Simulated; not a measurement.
# As6Na2Ni2, PBE: a self-consistent calculation at fixed positions

Program: an electronic-structure code (development build), plane waves with its own PAW datasets. The cell is a known structure type with other elements put in, then strained and with its atoms displaced. It was generated, and needn't be a real material.

## Input

Lengths are in Å, energies in eV and positions fractional. Keys for the starting density, mixing and convergence are left out.

```yaml
crystal:
  lattice:
    - [3.532401, 0.000553, 0.001029]
    - [1.765282, -5.880755, -0.000548]
    - [-0.002518, -0.001565, -8.652933]
  atoms:
    - { symbol: As, position: [0.916932, 0.191582, 0.754098] }
    - { symbol: As, position: [0.053975, 0.848307, 0.242427] }
    - { symbol: As, position: [0.600942, 0.7698, 0.944306] }
    - { symbol: As, position: [0.447401, 0.254743, 0.430032] }
    - { symbol: As, position: [0.338709, 0.288396, 0.03562] }
    - { symbol: As, position: [0.721772, 0.699669, 0.570853] }
    - { symbol: Na, position: [0.209429, 0.462879, 0.763994] }
    - { symbol: Na, position: [0.79039, 0.512248, 0.246452] }
    - { symbol: Ni, position: [0.962388, 0.02699, 0.983721] }
    - { symbol: Ni, position: [0.960765, 0.98417, 0.500506] }
kpoints:
  mp_grid: { grid: [5, 3, 2], shift: [0.5, 0.0, 0.0] }
magnetization:
  spin_polarized: false
scf:
  occupations: { method: fermi_dirac, width: 0.0378 }
  lower_state_search: "off"
hamiltonian:
  pseudopotentials: { kind: paw }
  xc: pbe
basis:
  ecutwfc: 420
```

## Result

- Free energy: -43786.1299 eV per cell, -4378.6130 eV per atom (its zero depends on the PAW datasets)
- Energy extrapolated to zero smearing: -43786.1156 eV per cell
- Valence electrons: 144
- k-points at the start of the run: 16
- Spin: not polarised

Electrons near each atom are the smooth valence density's integral over a sphere (radii in Å: As 1.40, Na 1.40, Ni 1.38). The spheres may overlap, only waves up to 11 Å⁻¹ are summed, and the values aren't ionic charges.

| Atom | Electrons |
|---|---|
| As 1 | 14.14 |
| As 2 | 13.93 |
| As 3 | 13.94 |
| As 4 | 13.95 |
| As 5 | 13.99 |
| As 6 | 13.91 |
| Na 7 | 8.93 |
| Na 8 | 8.59 |
| Ni 9 | 18.21 |
| Ni 10 | 18.00 |

Long-wave Fourier components of the smooth valence density, as its integral over the cell times exp(-iG·r), in electrons:

| h k l | d, Å | Re | Im |
|---|---|---|---|
| 0 0 1 | 8.653 | 3.41 | 3.60 |
| 0 1 0 | 5.881 | 23.3 | -4.34 |
| 0 1 1 | 4.865 | 9.02 | -5.07 |
| 0 1 -1 | 4.863 | -5.38 | -2.64 |
| 0 0 2 | 4.327 | 27.1 | 5.97 |
| 0 1 2 | 3.486 | 35.4 | 5.65 |
| 0 1 -2 | 3.484 | 21.2 | -6.21 |
| 1 0 0 | 3.383 | 24.4 | 13.1 |
| 1 1 0 | 3.383 | 11.8 | 9.88 |
| 1 0 -1 | 3.152 | 3.97 | -12.0 |
| 1 1 -1 | 3.151 | -12.3 | -4.26 |
| 1 0 1 | 3.150 | -7.57 | -7.20 |
| 1 1 1 | 3.150 | 8.88 | -11.0 |
| 0 2 0 | 2.941 | -8.41 | 4.61 |

This state isn't known to be the ground state.
